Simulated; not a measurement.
# CdCo3SePb2Br2F2, PBE: a self-consistent calculation at fixed positions

Program: an electronic-structure code (development build), plane waves with its own PAW datasets. The cell is a stack of two films. It was generated, and needn't be a real material.

## Input

Lengths are in Å, energies in eV and positions fractional. Keys for the starting density, mixing and convergence are left out.

```yaml
crystal:
  lattice:
    - [4.108581, -0.012694, -0.008024]
    - [0.012694, -4.128437, -0.00678]
    - [-0.023215, 0.019616, 11.98877]
  atoms:
    - { symbol: Cd, position: [0.640977, 0.075708, 0.256701] }
    - { symbol: Co, position: [0.160792, 0.548237, 0.256453] }
    - { symbol: Co, position: [0.14092, 0.062611, 0.080738] }
    - { symbol: Co, position: [0.621713, 0.567391, 0.082755] }
    - { symbol: Se, position: [0.132056, 0.563578, 0.09058] }
    - { symbol: Pb, position: [0.725136, 0.509113, 0.788236] }
    - { symbol: Pb, position: [0.227339, 0.002909, 0.534653] }
    - { symbol: Br, position: [0.723075, 0.503361, 0.439431] }
    - { symbol: Br, position: [0.22352, 0.993085, 0.88413] }
    - { symbol: F, position: [0.730646, 0.999332, 0.664025] }
    - { symbol: F, position: [0.238049, 0.501997, 0.660306] }
kpoints:
  mp_grid: { grid: [5, 4, 2], shift: [0.0, 0.5, 0.5] }
magnetization:
  spin_polarized: false
scf:
  occupations: { method: fermi_dirac }
  lower_state_search: "off"
hamiltonian:
  pseudopotentials: { kind: paw }
  xc: pbe
basis:
  ecutwfc: 420
```

## Result

- Free energy: -60095.8837 eV per cell, -5463.2622 eV per atom (its zero depends on the PAW datasets)
- Energy extrapolated to zero smearing: -60095.7492 eV per cell
- Valence electrons: 143
- k-points at the start of the run: 20
- Spin: not polarised

Electrons near each atom are the smooth valence density's integral over a sphere (radii in Å: Cd 1.40, Co 1.39, Se 1.40, Pb 1.40, Br 1.40, F 0.96). The spheres may overlap, only waves up to 11 Å⁻¹ are summed, and the values aren't ionic charges.

| Atom | Electrons |
|---|---|
| Cd 1 | 18.68 |
| Co 2 | 16.81 |
| Co 3 | 17.26 |
| Co 4 | 17.19 |
| Se 5 | 16.80 |
| Pb 6 | 11.78 |
| Pb 7 | 11.79 |
| Br 8 | 6.10 |
| Br 9 | 6.16 |
| F 10 | 6.67 |
| F 11 | 6.67 |

Long-wave Fourier components of the smooth valence density, as its integral over the cell times exp(-iG·r), in electrons:

| h k l | d, Å | Re | Im |
|---|---|---|---|
| 0 0 1 | 11.989 | 22.4 | -31.3 |
| 0 0 2 | 5.994 | -12.3 | -39.0 |
| 0 1 0 | 4.128 | -11.1 | 3.08 |
| 1 0 0 | 4.109 | 4.40 | -10.4 |
| 0 0 3 | 3.996 | -2.96 | -11.8 |
| 0 1 -1 | 3.907 | -13.0 | 1.57 |
| 0 1 1 | 3.900 | -14.4 | 8.02 |
| 1 0 -1 | 3.891 | 13.9 | -2.25 |
| 1 0 1 | 3.882 | -2.29 | -6.41 |
| 0 1 -2 | 3.405 | 3.92 | 0.32 |
| 1 0 -2 | 3.395 | 21.9 | -10.2 |
| 0 1 2 | 3.395 | 12.6 | 7.82 |
| 1 0 2 | 3.383 | -8.07 | -23.9 |
| 0 0 4 | 2.997 | 6.91 | -34.3 |

This state isn't known to be the ground state.
